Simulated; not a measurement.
# Ru2Ga4, r2SCAN: a self-consistent calculation at fixed positions

Program: an electronic-structure code (development build), plane waves with its own PAW datasets. The cell is a known structure type with other elements put in, then strained and with its atoms displaced. It was generated, and needn't be a real material.

## Input

Lengths are in Å, energies in eV and positions fractional. Keys for the starting density, mixing and convergence are left out.

```yaml
crystal:
  lattice:
    - [0.022989, 4.829196, -0.011576]
    - [-0.052332, -2.425279, 4.449986]
    - [4.214176, 2.434585, -0.044268]
  atoms:
    - { symbol: Ru, position: [0.060734, 0.071404, 0.046248] }
    - { symbol: Ru, position: [0.323087, 0.534625, 0.463383] }
    - { symbol: Ga, position: [0.655915, 0.017602, 0.707579] }
    - { symbol: Ga, position: [0.287125, 0.005942, 0.297835] }
    - { symbol: Ga, position: [0.615333, 0.507771, 0.859006] }
    - { symbol: Ga, position: [0.99087, 0.590644, 0.153566] }
kpoints:
  mp_grid: { grid: [5, 4, 4], shift: [0.5, 0.5, 0.5] }
magnetization:
  spin_polarized: false
scf:
  occupations: { method: fermi_dirac }
  lower_state_search: "off"
hamiltonian:
  pseudopotentials: { kind: paw }
  xc: r2scan
basis:
  ecutwfc: 500
```

## Result

- Free energy: -26941.5524 eV per cell, -4490.2587 eV per atom (its zero depends on the PAW datasets)
- Energy extrapolated to zero smearing: -26941.5377 eV per cell
- Valence electrons: 84
- k-points at the start of the run: 40
- Spin: not polarised

Electrons near each atom are the smooth valence density's integral over a sphere (radii in Å: Ru 1.40, Ga 1.40). The spheres may overlap, only waves up to 11 Å⁻¹ are summed, and the values aren't ionic charges.

| Atom | Electrons |
|---|---|
| Ru 1 | 15.43 |
| Ru 2 | 15.12 |
| Ga 3 | 12.30 |
| Ga 4 | 12.89 |
| Ga 5 | 12.36 |
| Ga 6 | 12.57 |

Long-wave Fourier components of the smooth valence density, as the integral over the cell of the density times exp(-iG·r), in electrons:

| h k l | d, Å | Re | Im |
|---|---|---|---|
| 0 1 0 | 4.444 | 0.68 | 1.97 |
| 0 0 1 | 4.202 | 6.59 | -6.78 |
| 1 -1 1 | 3.820 | -3.15 | -12.3 |
| 1 0 0 | 3.783 | 0.12 | -8.86 |
| 1 0 1 | 3.781 | -7.48 | -8.16 |
| 1 -1 0 | 3.768 | 5.49 | -2.56 |
| 0 1 -1 | 3.081 | -1.01 | -1.67 |
| 0 1 1 | 3.026 | 6.14 | -3.72 |
| 1 -2 1 | 2.437 | -4.96 | 5.49 |
| 1 1 0 | 2.421 | 2.95 | -2.01 |
| 2 -1 1 | 2.414 | -1.89 | 11.0 |
| 1 -2 0 | 2.409 | -4.13 | 5.83 |
| 1 1 1 | 2.407 | -5.34 | -6.08 |
| 1 -1 2 | 2.358 | 19.3 | 20.9 |

This state isn't known to be the ground state.
